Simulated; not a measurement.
# Na2H2Ge2O10, a composed functional: a self-consistent calculation at fixed positions

Program: an electronic-structure code (development build), plane waves with its own PAW datasets. The cell is disordered. It was generated, and needn't be a real material.

## Input

Lengths are in Å, energies in eV and positions fractional. Keys for the starting density, mixing and convergence are left out.

```yaml
crystal:
  lattice:
    - [5.760978, -0.427575, 0.582837]
    - [-0.814288, 6.801742, 0.051678]
    - [0.681054, 0.746782, 4.921729]
  atoms:
    - { symbol: Na, position: [0.428376, 0.033278, 0.997026] }
    - { symbol: Na, position: [0.054486, 0.58009, 0.312076] }
    - { symbol: H, position: [0.346836, 0.441359, 0.503066] }
    - { symbol: H, position: [0.866664, 0.9507, 0.072252] }
    - { symbol: Ge, position: [0.645426, 0.905576, 0.468476] }
    - { symbol: Ge, position: [0.825249, 0.705612, 0.846869] }
    - { symbol: O, position: [0.784749, 0.356713, 0.939048] }
    - { symbol: O, position: [0.512224, 0.429607, 0.746094] }
    - { symbol: O, position: [0.939302, 0.154727, 0.547537] }
    - { symbol: O, position: [0.236002, 0.70254, 0.746224] }
    - { symbol: O, position: [0.432996, 0.370141, 0.195185] }
    - { symbol: O, position: [0.54446, 0.631427, 0.270567] }
    - { symbol: O, position: [0.087904, 0.232037, 0.151962] }
    - { symbol: O, position: [0.101607, 0.936664, 0.482784] }
    - { symbol: O, position: [0.133631, 0.410334, 0.80096] }
    - { symbol: O, position: [0.378712, 0.141366, 0.490701] }
kpoints:
  mp_grid: { grid: [3, 3, 4], shift: [0.0, 0.5, 0.0] }
magnetization:
  spin_polarized: false
scf:
  occupations: { method: fermi_dirac, width: 0.0275 }
  lower_state_search: "off"
hamiltonian:
  pseudopotentials: { kind: paw }
  xc: { exchange: r2scan, correlation: pbe }
basis:
  ecutwfc: 500
```

## Result

- Free energy: -17260.5472 eV per cell, -1078.7842 eV per atom (its zero depends on the PAW datasets)
- Energy extrapolated to zero smearing: -17260.5340 eV per cell
- Valence electrons: 108
- k-points at the start of the run: 19
- Spin: not polarised

Electrons near each atom are the smooth valence density's integral over a sphere (radii in Å: Na 1.40, H 0.66, Ge 1.40, O 0.95). The spheres may overlap, only waves up to 11 Å⁻¹ are summed, and the values aren't ionic charges.

| Atom | Electrons |
|---|---|
| Na 1 | 8.19 |
| Na 2 | 8.18 |
| H 3 | 0.40 |
| H 4 | 0.53 |
| Ge 5 | 12.45 |
| Ge 6 | 12.46 |
| O 7 | 5.28 |
| O 8 | 5.29 |
| O 9 | 5.27 |
| O 10 | 5.36 |
| O 11 | 5.22 |
| O 12 | 5.45 |
| O 13 | 5.23 |
| O 14 | 5.33 |
| O 15 | 5.24 |
| O 16 | 5.28 |

Long-wave Fourier components of the smooth valence density, as its integral over the cell times exp(-iG·r), in electrons:

| h k l | d, Å | Re | Im |
|---|---|---|---|
| 0 1 0 | 6.604 | -2.28 | 4.46 |
| 1 0 0 | 5.511 | -1.74 | 1.91 |
| 0 0 1 | 4.811 | -5.11 | 3.75 |
| 1 -1 0 | 4.807 | 6.17 | 0.19 |
| 0 1 1 | 4.294 | -20.4 | -9.26 |
| 1 0 1 | 4.193 | -5.73 | 6.07 |
| 1 1 0 | 3.822 | -18.5 | 3.91 |
| 0 1 -1 | 3.579 | -8.77 | -2.35 |
| 1 -1 1 | 3.555 | 3.36 | -13.8 |
| 1 1 1 | 3.525 | -6.60 | -3.73 |
| 0 2 0 | 3.302 | 1.46 | -0.97 |
| 1 -1 -1 | 3.264 | -9.39 | -11.7 |
| 1 0 -1 | 3.238 | 4.88 | -2.46 |
| 1 -2 0 | 3.171 | -4.53 | 2.87 |

This state isn't known to be the ground state.
